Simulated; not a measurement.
# Si2HoAu2, PBE +U: a self-consistent calculation at fixed positions

Program: an electronic-structure code (development build), plane waves with its own PAW datasets. The cell is a known structure type with other elements put in, then strained and with its atoms displaced. It was generated, and needn't be a real material.

## Input

Lengths are in Å, energies in eV and positions fractional. Keys for the starting density, mixing and convergence are left out.

```yaml
crystal:
  lattice:
    - [0.046684, 4.271055, -0.034675]
    - [4.122355, 0.046684, 0.039583]
    - [2.037471, 2.200084, -5.001616]
  atoms:
    - { symbol: Si, position: [0.349511, 0.297194, 0.233143], spin: 0.0 }
    - { symbol: Si, position: [0.650154, 0.67812, 0.681605], spin: 0.0 }
    - { symbol: Ho, position: [0.992822, 0.04759, 0.974591], spin: 4.0 }
    - { symbol: Au, position: [0.740438, 0.218402, 0.488331], spin: 0.0 }
    - { symbol: Au, position: [0.24329, 0.762548, 0.498174], spin: 0.0 }
kpoints:
  mp_grid: { grid: [5, 5, 4], shift: [0.5, 0.0, 0.5] }
magnetization:
  spin_polarized: true
scf:
  occupations: { method: methfessel_paxton, width: 0.0147 }
hamiltonian:
  pseudopotentials: { kind: paw }
  xc: pbe
  hubbard:
    projectors: atomic
    sites: [{ species: Ho, l: f, u: 5.82, j: 0.53 }]
basis:
  ecutwfc: 420
```

## Result

- Free energy: -38889.2579 eV per cell, -7777.8516 eV per atom (its zero depends on the PAW datasets)
- Energy extrapolated to zero smearing: -38889.2579 eV per cell
- Valence electrons: 67
- k-points at the start of the run: 50
- Spin: collinear
- Total spin moment of the cell: about 4.1 μB

Electrons near each atom are the smooth valence density's integral over a sphere (radii in Å: Si 1.40, Ho 1.40, Au 1.40). The spheres may overlap, only waves up to 11 Å⁻¹ are summed, and the values aren't ionic charges. The spin moments are the program's own, from other spheres that don't overlap.

| Atom | Electrons | Spin moment, μB |
|---|---|---|
| Si 1 | 3.95 | 0.00 |
| Si 2 | 4.40 | -0.01 |
| Ho 3 | 18.75 | 4.04 |
| Au 4 | 18.43 | 0.00 |
| Au 5 | 18.44 | 0.00 |

Eigenvalues of the Hubbard occupation matrices (spin up; spin down):

- Ho 3 4f: 1.00 1.00 1.00 1.00 1.00 1.00 1.00; 0.01 0.01 0.01 0.01 1.00 1.00 1.00

Long-wave Fourier components of the smooth valence density, as its integral over the cell times exp(-iG·r), in electrons:

| h k l | d, Å | Re | Im |
|---|---|---|---|
| 0 0 1 | 5.003 | -15.1 | 1.22 |
| 1 0 1 | 3.951 | 13.8 | 2.58 |
| 1 0 0 | 3.904 | 13.1 | 0.69 |
| 0 1 0 | 3.837 | 17.3 | -4.48 |
| 0 1 1 | 3.785 | 7.61 | -3.71 |
| 1 1 1 | 2.999 | -7.64 | -4.11 |
| 1 -1 0 | 2.932 | -8.48 | 4.49 |
| 1 0 2 | 2.650 | 10.9 | 4.74 |
| 0 1 -1 | 2.617 | 9.81 | -5.65 |
| 1 0 -1 | 2.607 | 12.6 | -1.70 |
| 1 1 0 | 2.575 | 30.5 | -0.85 |
| 1 1 2 | 2.570 | 31.2 | 4.76 |
| 0 1 2 | 2.568 | 16.4 | 1.25 |
| 1 -1 1 | 2.558 | 29.6 | 6.24 |

This state isn't known to be the ground state. An open f shell has many self-consistent states, and a run often ends in a higher one.
